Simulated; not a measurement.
# SeO2Eu2, a composed functional: a self-consistent calculation at fixed positions

Program: an electronic-structure code (development build), plane waves with its own PAW datasets. The cell is a known structure type with other elements put in, at an estimated volume. It was generated, and needn't be a real material.

## Input

Lengths are in Å, energies in eV and positions fractional. Keys for the starting density, mixing and convergence are left out.

```yaml
crystal:
  lattice:
    - [0.0, 3.905699, 0.0]
    - [3.905699, 0.0, 0.0]
    - [1.95285, 1.95285, -6.178915]
  atoms:
    - { symbol: Se, position: [0.0, 0.0, 0.0] }
    - { symbol: O, position: [0.25, 0.75, 0.5] }
    - { symbol: O, position: [0.75, 0.25, 0.5] }
    - { symbol: Eu, position: [0.33969, 0.33969, 0.32062], spin: 7.0 }
    - { symbol: Eu, position: [0.66031, 0.66031, 0.67938], spin: -7.0 }
kpoints:
  mp_grid: { grid: [5, 5, 3], shift: [0, 0, 0] }
magnetization:
  spin_polarized: true
scf:
  occupations: { method: fermi_dirac }
hamiltonian:
  pseudopotentials: { kind: paw }
  xc: { preset: r2scan0, exx: 0.241 }
basis:
  ecutwfc: 500
```

## Result

- Free energy: -24178.6901 eV per cell, -4835.7380 eV per atom (its zero depends on the PAW datasets)
- Energy extrapolated to zero smearing: -24178.6901 eV per cell
- Valence electrons: 62
- k-points at the start of the run: 24
- Spin: collinear
- Total spin moment of the cell: about 0.0 μB

Electrons near each atom are the smooth valence density's integral over a sphere (radii in Å: Se 1.40, O 0.95, Eu 1.40). The spheres may overlap, only waves up to 11 Å⁻¹ are summed, and the values aren't ionic charges. The spin moments are the program's own, from other spheres that don't overlap.

| Atom | Electrons | Spin moment, μB |
|---|---|---|
| Se 1 | 15.06 | 0.00 |
| O 2 | 5.84 | 0.00 |
| O 3 | 5.84 | 0.00 |
| Eu 4 | 14.69 | 5.89 |
| Eu 5 | 14.69 | -5.89 |

Long-wave Fourier components of the smooth valence density, as its integral over the cell times exp(-iG·r), in electrons:

| h k l | d, Å | Re | Im |
|---|---|---|---|
| 0 0 1 | 6.179 | -9.15 | 0.00 |
| 0 1 0 | 3.724 | 0.49 | 0.00 |
| 0 1 1 | 3.724 | 0.49 | 0.00 |
| 1 0 0 | 3.724 | 0.49 | 0.00 |
| 1 0 1 | 3.724 | 0.49 | 0.00 |
| 0 0 2 | 3.090 | 8.22 | 0.00 |
| 0 1 2 | 2.834 | 28.5 | 0.00 |
| 0 1 -1 | 2.834 | 28.5 | 0.00 |
| 1 0 2 | 2.834 | 28.5 | 0.00 |
| 1 0 -1 | 2.834 | 28.5 | 0.00 |
| 1 1 1 | 2.762 | 19.1 | 0.00 |
| 1 -1 0 | 2.762 | 19.1 | 0.00 |
| 1 1 0 | 2.521 | 10.8 | 0.00 |
| 1 1 2 | 2.521 | 10.8 | 0.00 |

This state isn't known to be the ground state.
